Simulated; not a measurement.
# Mg6Ir2, a composed functional: a self-consistent calculation at fixed positions

Program: an electronic-structure code (development build), plane waves with its own PAW datasets. The cell is strained, with displaced atoms. It was generated, and needn't be a real material.

## Input

Lengths are in Å, energies in eV and positions fractional. Keys for the starting density, mixing and convergence are left out.

```yaml
crystal:
  lattice:
    - [4.538116, -0.070415, -6.4e-05]
    - [-2.330039, 4.152443, 0.056004]
    - [-0.000115, 0.116916, 8.242738]
  atoms:
    - { symbol: Mg, position: [0.31981, 0.631354, 0.596635] }
    - { symbol: Mg, position: [0.679261, 0.355866, 0.092252] }
    - { symbol: Mg, position: [0.323114, 0.645257, 0.921805] }
    - { symbol: Mg, position: [0.637523, 0.340088, 0.417269] }
    - { symbol: Mg, position: [0.947658, 0.972901, 0.234353] }
    - { symbol: Mg, position: [0.990003, 0.996469, 0.7596] }
    - { symbol: Ir, position: [0.334849, 0.681622, 0.233625] }
    - { symbol: Ir, position: [0.623129, 0.33336, 0.751135] }
kpoints:
  mp_grid: { grid: [3, 3, 1], shift: [0, 0, 0] }
magnetization:
  spin_polarized: false
scf:
  occupations: { method: gaussian, width: 0.2891 }
hamiltonian:
  pseudopotentials: { kind: paw }
  xc:
    exchange: hjs_pbesol
    correlation: pbesol
    exx: { coeff: 0.162, omega: 0.227 }
basis:
  ecutwfc: 420
```

## Result

The hybrid ran on the mesh above. Its free energy and density were then corrected to a 5×5×3 mesh, by adding the change that a PBEsol run showed between the two meshes.

- Free energy: -35134.2596 eV per cell, -4391.7824 eV per atom (its zero depends on the PAW datasets)
- Valence electrons: 94
- k-points at the start of the run: 5
- Spin: not polarised

Electrons near each atom are the smooth valence density's integral over a sphere (radii in Å: Mg 1.40, Ir 1.40). The spheres may overlap, only waves up to 11 Å⁻¹ are summed, and the values aren't ionic charges.

| Atom | Electrons |
|---|---|
| Mg 1 | 9.01 |
| Mg 2 | 9.07 |
| Mg 3 | 9.11 |
| Mg 4 | 8.98 |
| Mg 5 | 9.22 |
| Mg 6 | 9.17 |
| Ir 7 | 16.00 |
| Ir 8 | 16.00 |

Long-wave Fourier components of the smooth valence density, as its integral over the cell times exp(-iG·r), in electrons:

| h k l | d, Å | Re | Im |
|---|---|---|---|
| 0 0 1 | 8.240 | 3.52 | 0.09 |
| 0 0 2 | 4.120 | -26.7 | -4.40 |
| 0 1 0 | 4.115 | -15.5 | 1.28 |
| 1 -1 0 | 4.025 | -6.84 | -0.50 |
| 1 0 0 | 3.923 | -15.3 | -0.08 |
| 0 1 1 | 3.723 | 10.1 | 1.04 |
| 0 1 -1 | 3.641 | -9.06 | 3.95 |
| 1 -1 -1 | 3.635 | -8.30 | -1.76 |
| 1 -1 1 | 3.598 | 6.14 | 5.61 |
| 1 0 1 | 3.561 | -0.53 | -1.57 |
| 1 0 -1 | 3.523 | 3.86 | 0.84 |
| 0 1 2 | 2.953 | -10.2 | -0.01 |
| 1 -1 -2 | 2.898 | -13.7 | -1.53 |
| 0 1 -2 | 2.872 | -15.0 | -3.73 |

This state isn't known to be the ground state.
